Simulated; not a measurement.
# O6Ti2Fe2, PBE: a self-consistent calculation at fixed positions

Program: an electronic-structure code (development build), plane waves with its own PAW datasets. The cell matches entry 1539090 of the Crystallography Open Database, at 1.001 times its volume per atom.

## Input

Lengths are in Å, energies in eV and positions fractional. Keys for the starting density, mixing and convergence are left out.

```yaml
crystal:
  lattice:
    - [5.54061343, 0.0, 0.0]
    - [3.20326093, 4.52078239, 0.0]
    - [3.20326093, 1.65616119, 4.20649415]
  atoms:
    - { symbol: O, position: [0.555, 0.96, 0.235], spin: 0.0 }
    - { symbol: O, position: [0.235, 0.555, 0.96], spin: 0.0 }
    - { symbol: O, position: [0.96, 0.235, 0.555], spin: 0.0 }
    - { symbol: O, position: [0.445, 0.04, 0.765], spin: 0.0 }
    - { symbol: O, position: [0.765, 0.445, 0.04], spin: 0.0 }
    - { symbol: O, position: [0.04, 0.765, 0.445], spin: 0.0 }
    - { symbol: Ti, position: [0.142, 0.142, 0.142], spin: 1.0 }
    - { symbol: Ti, position: [0.858, 0.858, 0.858], spin: 1.0 }
    - { symbol: Fe, position: [0.358, 0.358, 0.358], spin: 4.0 }
    - { symbol: Fe, position: [0.642, 0.642, 0.642], spin: 4.0 }
kpoints:
  mp_grid: { grid: [4, 4, 4], shift: [0.0, 0.0, 0.0] }
magnetization:
  spin_polarized: true
scf:
  occupations: { method: tetrahedron }
hamiltonian:
  pseudopotentials: { kind: paw }
  xc: pbe
total_charge: -1
basis:
  ecutwfc: 420
```

## Result

- Free energy: -17359.4367 eV per cell, -1735.9437 eV per atom (its zero depends on the PAW datasets)
- Valence electrons: 93
- k-points at the start of the run: 14
- Spin: collinear
- Total spin moment of the cell: about 7.0 μB

Electrons near each atom are the smooth valence density's integral over a sphere (radii in Å: O 0.95, Ti 1.40, Fe 1.40). The spheres may overlap, only waves up to 11 Å⁻¹ are summed, and the values aren't ionic charges. The spin moments are the program's own, from other spheres that don't overlap.

| Atom | Electrons | Spin moment, μB |
|---|---|---|
| O 1 | 5.76 | 0.08 |
| O 2 | 5.76 | 0.08 |
| O 3 | 5.76 | 0.08 |
| O 4 | 5.76 | 0.08 |
| O 5 | 5.76 | 0.08 |
| O 6 | 5.76 | 0.08 |
| Ti 7 | 11.80 | -0.10 |
| Ti 8 | 11.80 | -0.10 |
| Fe 9 | 15.80 | 3.10 |
| Fe 10 | 15.80 | 3.10 |

Long-wave Fourier components of the smooth valence density, as its integral over the cell times exp(-iG·r), in electrons:

| h k l | d, Å | Re | Im |
|---|---|---|---|
| 1 1 1 | 4.697 | 7.55 | 0.00 |
| 0 0 1 | 4.207 | -4.03 | 0.00 |
| 0 1 0 | 4.207 | -4.03 | 0.00 |
| 1 0 0 | 4.207 | -4.03 | 0.00 |
| 1 0 1 | 3.737 | -13.0 | 0.00 |
| 0 1 1 | 3.737 | -13.0 | 0.00 |
| 1 1 0 | 3.737 | -13.0 | 0.00 |
| 1 1 2 | 2.752 | -28.5 | 0.00 |
| 1 2 1 | 2.752 | -28.5 | 0.00 |
| 2 1 1 | 2.752 | -28.5 | 0.00 |
| 0 1 -1 | 2.545 | 21.9 | 0.00 |
| 1 0 -1 | 2.545 | 21.9 | 0.00 |
| 1 -1 0 | 2.545 | 21.9 | 0.00 |
| 1 2 2 | 2.374 | 1.02 | 0.00 |

This state isn't known to be the ground state.
